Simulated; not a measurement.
# GeMn3C, a composed functional: a self-consistent calculation at fixed positions

Program: an electronic-structure code (development build), plane waves with its own PAW datasets. The cell is a known structure type with other elements put in, then strained and with its atoms displaced. It was generated, and needn't be a real material.

## Input

Lengths are in Å, energies in eV and positions fractional. Keys for the starting density, mixing and convergence are left out.

```yaml
crystal:
  lattice:
    - [3.917616, -0.012664, 0.044734]
    - [-0.012664, 3.911649, 0.056457]
    - [0.044734, 0.056457, 3.84565]
  atoms:
    - { symbol: Ge, position: [0.036504, 0.00938, 0.051371] }
    - { symbol: Mn, position: [0.014891, 0.52905, 0.466984] }
    - { symbol: Mn, position: [0.490887, 0.013501, 0.490665] }
    - { symbol: Mn, position: [0.513102, 0.481677, 0.017376] }
    - { symbol: C, position: [0.497834, 0.435136, 0.487413] }
kpoints:
  mp_grid: { grid: [5, 5, 5], shift: [0.0, 0.5, 0.5] }
magnetization:
  spin_polarized: false
scf:
  occupations: { method: fermi_dirac, width: 0.1293 }
  lower_state_search: "off"
hamiltonian:
  pseudopotentials: { kind: paw }
  xc:
    exchange: { pbe: { weight: 1.0, kappa: 0.999, mu: 0.2434 } }
    correlation: pbesol
basis:
  ecutwfc: 420
```

## Result

- Free energy: -16307.0529 eV per cell, -3261.4106 eV per atom (its zero depends on the PAW datasets)
- Energy extrapolated to zero smearing: -16306.8365 eV per cell
- Valence electrons: 63
- k-points at the start of the run: 63
- Spin: not polarised

Electrons near each atom are the smooth valence density's integral over a sphere (radii in Å: Ge 1.40, Mn 1.40, C 1.06). The spheres may overlap, only waves up to 11 Å⁻¹ are summed, and the values aren't ionic charges.

| Atom | Electrons |
|---|---|
| Ge 1 | 13.10 |
| Mn 2 | 15.04 |
| Mn 3 | 15.42 |
| Mn 4 | 15.17 |
| C 5 | 4.51 |

Long-wave Fourier components of the smooth valence density, as its integral over the cell times exp(-iG·r), in electrons:

| h k l | d, Å | Re | Im |
|---|---|---|---|
| 1 0 0 | 3.917 | -4.17 | -3.39 |
| 0 1 0 | 3.910 | -3.43 | -2.05 |
| 0 0 1 | 3.844 | -4.20 | -8.20 |
| 0 1 1 | 2.782 | 0.56 | -1.91 |
| 1 -1 0 | 2.777 | 1.10 | -6.74 |
| 1 0 1 | 2.776 | 0.28 | -2.70 |
| 1 1 0 | 2.758 | 1.26 | 1.65 |
| 1 0 -1 | 2.712 | 1.87 | 3.35 |
| 0 1 -1 | 2.702 | 0.61 | -1.43 |
| 1 1 1 | 2.281 | 30.6 | -6.42 |
| 1 -1 -1 | 2.256 | 31.6 | 0.96 |
| 1 -1 1 | 2.246 | 29.6 | -1.65 |
| 1 1 -1 | 2.203 | 29.9 | -3.64 |
| 2 0 0 | 1.958 | 29.3 | -4.86 |

This state isn't known to be the ground state.
